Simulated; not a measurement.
# Li2CuO2, PBE +U: a self-consistent calculation at fixed positions

Program: an electronic-structure code (development build), plane waves with its own PAW datasets. The cell is strained, with displaced atoms. It was generated, and needn't be a real material.

## Input

Lengths are in Å, energies in eV and positions fractional. Keys for the starting density, mixing and convergence are left out.

```yaml
crystal:
  lattice:
    - [0.035554, 2.882038, 0.022546]
    - [3.646642, 0.045427, 0.026568]
    - [1.807011, 1.426774, -4.806058]
  atoms:
    - { symbol: Li, position: [0.271298, 0.82819, 0.438452] }
    - { symbol: Li, position: [0.702832, 0.183222, 0.578449] }
    - { symbol: Cu, position: [0.945984, 0.509332, 0.993113] }
    - { symbol: O, position: [0.409323, 0.32459, 0.285119] }
    - { symbol: O, position: [0.56177, 0.658645, 0.751016] }
kpoints:
  mp_grid: { grid: [6, 5, 4], shift: [0.0, 0.0, 0.5] }
magnetization:
  spin_polarized: true
scf:
  occupations: { method: fermi_dirac }
hamiltonian:
  pseudopotentials: { kind: paw }
  xc: pbe
  hubbard:
    projectors: all-electron-ortho-atomic
    sites:
      - { species: Cu, l: d, u_eff: 2.49 }
      - { species: O, l: p, u_eff: 0.0 }
    v: [{ species: [Cu, O], l: [d, p], v: 0.2, r_cut: 2.193 }]
basis:
  ecutwfc: 420
```

## Result

- Free energy: -8170.2303 eV per cell, -1634.0461 eV per atom (its zero depends on the PAW datasets)
- Energy extrapolated to zero smearing: -8170.2287 eV per cell
- Valence electrons: 37
- k-points at the start of the run: 60
- Spin: collinear
- Total spin moment of the cell: about 1.0 μB

Electrons near each atom are the smooth valence density's integral over a sphere (radii in Å: Li 1.40, Cu 1.40, O 0.95). The spheres may overlap, only waves up to 11 Å⁻¹ are summed, and the values aren't ionic charges. The spin moments are the program's own, from other spheres that don't overlap.

| Atom | Electrons | Spin moment, μB |
|---|---|---|
| Li 1 | 3.93 | 0.00 |
| Li 2 | 3.81 | 0.00 |
| Cu 3 | 19.37 | 0.58 |
| O 4 | 5.72 | 0.16 |
| O 5 | 5.74 | 0.17 |

Long-wave Fourier components of the smooth valence density, as its integral over the cell times exp(-iG·r), in electrons:

| h k l | d, Å | Re | Im |
|---|---|---|---|
| 0 0 1 | 4.830 | 11.4 | 1.05 |
| 0 1 0 | 3.427 | -18.3 | 0.55 |
| 0 1 1 | 3.395 | -23.1 | 0.73 |
| 1 0 0 | 2.772 | 4.71 | 3.89 |
| 1 0 1 | 2.749 | 9.02 | 5.24 |
| 0 1 -1 | 2.430 | -8.55 | 2.46 |
| 0 0 2 | 2.415 | 7.81 | 2.59 |
| 0 1 2 | 2.397 | -9.15 | -1.05 |
| 1 1 1 | 2.288 | -7.97 | -3.75 |
| 1 -1 0 | 2.234 | -8.64 | -4.92 |
| 1 0 -1 | 2.163 | 17.2 | 4.54 |
| 1 0 2 | 2.131 | 19.1 | 4.03 |
| 1 1 0 | 2.085 | -8.68 | -3.11 |
| 1 1 2 | 2.051 | -9.41 | -4.20 |

This state isn't known to be the ground state.
